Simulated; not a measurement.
# B2Au, PBE: a self-consistent calculation at fixed positions

Program: an electronic-structure code (development build), plane waves with its own PAW datasets. The cell is a known structure type with other elements put in, then strained and with its atoms displaced. It was generated, and needn't be a real material.

## Input

Lengths are in Å, energies in eV and positions fractional. Keys for the starting density, mixing and convergence are left out.

```yaml
crystal:
  lattice:
    - [0.001749, 2.881004, -0.01687]
    - [2.874748, 0.001749, 0.00362]
    - [1.433604, 1.463019, -3.630427]
  atoms:
    - { symbol: B, position: [0.33596, 0.342669, 0.333354] }
    - { symbol: B, position: [0.660559, 0.658026, 0.673471] }
    - { symbol: Au, position: [0.999759, 0.998154, 0.003707] }
kpoints:
  mp_grid: { grid: [7, 7, 5], shift: [0.0, 0.5, 0.5] }
magnetization:
  spin_polarized: false
scf:
  occupations: { method: fermi_dirac }
  lower_state_search: "off"
hamiltonian:
  pseudopotentials: { kind: paw }
  xc: pbe
basis:
  ecutwfc: 420
```

## Result

- Free energy: -13456.1086 eV per cell, -4485.3695 eV per atom (its zero depends on the PAW datasets)
- Energy extrapolated to zero smearing: -13456.0908 eV per cell
- Valence electrons: 25
- k-points at the start of the run: 123
- Spin: not polarised

Electrons near each atom are the smooth valence density's integral over a sphere (radii in Å: B 1.15, Au 1.40). The spheres may overlap, only waves up to 11 Å⁻¹ are summed, and the values aren't ionic charges.

| Atom | Electrons |
|---|---|
| B 1 | 2.66 |
| B 2 | 2.66 |
| Au 3 | 18.33 |

Long-wave Fourier components of the smooth valence density, as its integral over the cell times exp(-iG·r), in electrons:

| h k l | d, Å | Re | Im |
|---|---|---|---|
| 0 0 1 | 3.624 | 11.7 | -0.28 |
| 1 0 1 | 2.688 | 9.41 | -0.22 |
| 0 1 0 | 2.675 | 9.26 | 0.12 |
| 0 1 1 | 2.670 | 9.41 | -0.10 |
| 1 0 0 | 2.666 | 9.28 | 0.00 |
| 1 1 1 | 2.036 | 8.12 | -0.08 |
| 1 -1 0 | 2.034 | 8.09 | -0.06 |
| 1 0 2 | 1.862 | 6.75 | -0.30 |
| 0 1 -1 | 1.852 | 6.66 | 0.22 |
| 0 1 2 | 1.847 | 6.62 | -0.24 |
| 1 0 -1 | 1.840 | 6.56 | 0.17 |
| 0 0 2 | 1.812 | 5.59 | -0.26 |
| 1 -1 1 | 1.781 | 5.43 | -0.19 |
| 1 1 2 | 1.780 | 5.38 | -0.18 |

This state isn't known to be the ground state.
